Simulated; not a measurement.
# Cl8Nb2, PBE: a self-consistent calculation at fixed positions

Program: an electronic-structure code (development build), plane waves with its own PAW datasets. The cell is a slab in vacuum. It was generated, and needn't be a real material.

## Input

Lengths are in Å, energies in eV and positions fractional. Keys for the starting density, mixing and convergence are left out.

```yaml
crystal:
  lattice:
    - [6.63707, 0.0, 0.0]
    - [3.354808, 6.043641, 0.0]
    - [0.0, 0.0, 20.03530616]
  atoms:
    - { symbol: Cl, position: [0.629411, 0.22472, 0.55145645] }
    - { symbol: Cl, position: [0.771325, 0.92072, 0.44694665] }
    - { symbol: Cl, position: [0.315336, 0.334439, 0.43028847] }
    - { symbol: Cl, position: [0.595056, 0.77963, 0.57574893] }
    - { symbol: Cl, position: [0.087745, 0.777561, 0.56000377] }
    - { symbol: Cl, position: [0.822614, 0.356502, 0.42425107] }
    - { symbol: Cl, position: [0.152459, 0.278145, 0.57404313] }
    - { symbol: Cl, position: [0.310386, 0.875413, 0.43255184] }
    - { symbol: Nb, position: [0.403976, 0.078773, 0.49866881] }
    - { symbol: Nb, position: [0.990678, 0.062936, 0.50332449] }
kpoints:
  mp_grid: { grid: [3, 3, 1], shift: [0.5, 0.5, 0.0] }
magnetization:
  spin_polarized: false
scf:
  occupations: { method: fermi_dirac }
  lower_state_search: "off"
hamiltonian:
  pseudopotentials: { kind: paw }
  xc: pbe
efield:
  axis: 3
  dipole_correction: true
basis:
  ecutwfc: 420
```

## Result

- Free energy: -17750.2890 eV per cell, -1775.0289 eV per atom (its zero depends on the PAW datasets)
- Energy extrapolated to zero smearing: -17750.2844 eV per cell
- Valence electrons: 82
- k-points at the start of the run: 5
- Spin: not polarised

Electrons near each atom are the smooth valence density's integral over a sphere (radii in Å: Cl 1.28, Nb 1.40). The spheres may overlap, only waves up to 11 Å⁻¹ are summed, and the values aren't ionic charges.

| Atom | Electrons |
|---|---|
| Cl 1 | 6.41 |
| Cl 2 | 6.39 |
| Cl 3 | 6.42 |
| Cl 4 | 6.23 |
| Cl 5 | 6.40 |
| Cl 6 | 6.23 |
| Cl 7 | 6.38 |
| Cl 8 | 6.43 |
| Nb 9 | 12.15 |
| Nb 10 | 11.84 |

Long-wave Fourier components of the smooth valence density, as the integral over the cell of the density times exp(-iG·r), in electrons:

| h k l | d, Å | Re | Im |
|---|---|---|---|
| 0 0 1 | 20.035 | -75.8 | -0.03 |
| 0 0 2 | 10.018 | 59.4 | 0.01 |
| 0 0 3 | 6.678 | -37.5 | 0.10 |
| 0 1 0 | 6.044 | 24.0 | -11.9 |
| 1 1 0 | 5.832 | -3.25 | -2.81 |
| 1 0 0 | 5.803 | 0.11 | -5.13 |
| 0 1 1 | 5.786 | -25.5 | 11.8 |
| 0 1 -1 | 5.786 | -21.4 | 11.0 |
| 1 1 1 | 5.600 | 1.88 | 0.91 |
| 1 1 -1 | 5.600 | 3.50 | 3.64 |
| 1 0 1 | 5.574 | -0.07 | 5.32 |
| 1 0 -1 | 5.574 | -0.41 | 4.44 |
| 0 1 2 | 5.175 | 25.3 | -10.6 |
| 0 1 -2 | 5.175 | 18.8 | -9.46 |

This state isn't known to be the ground state.
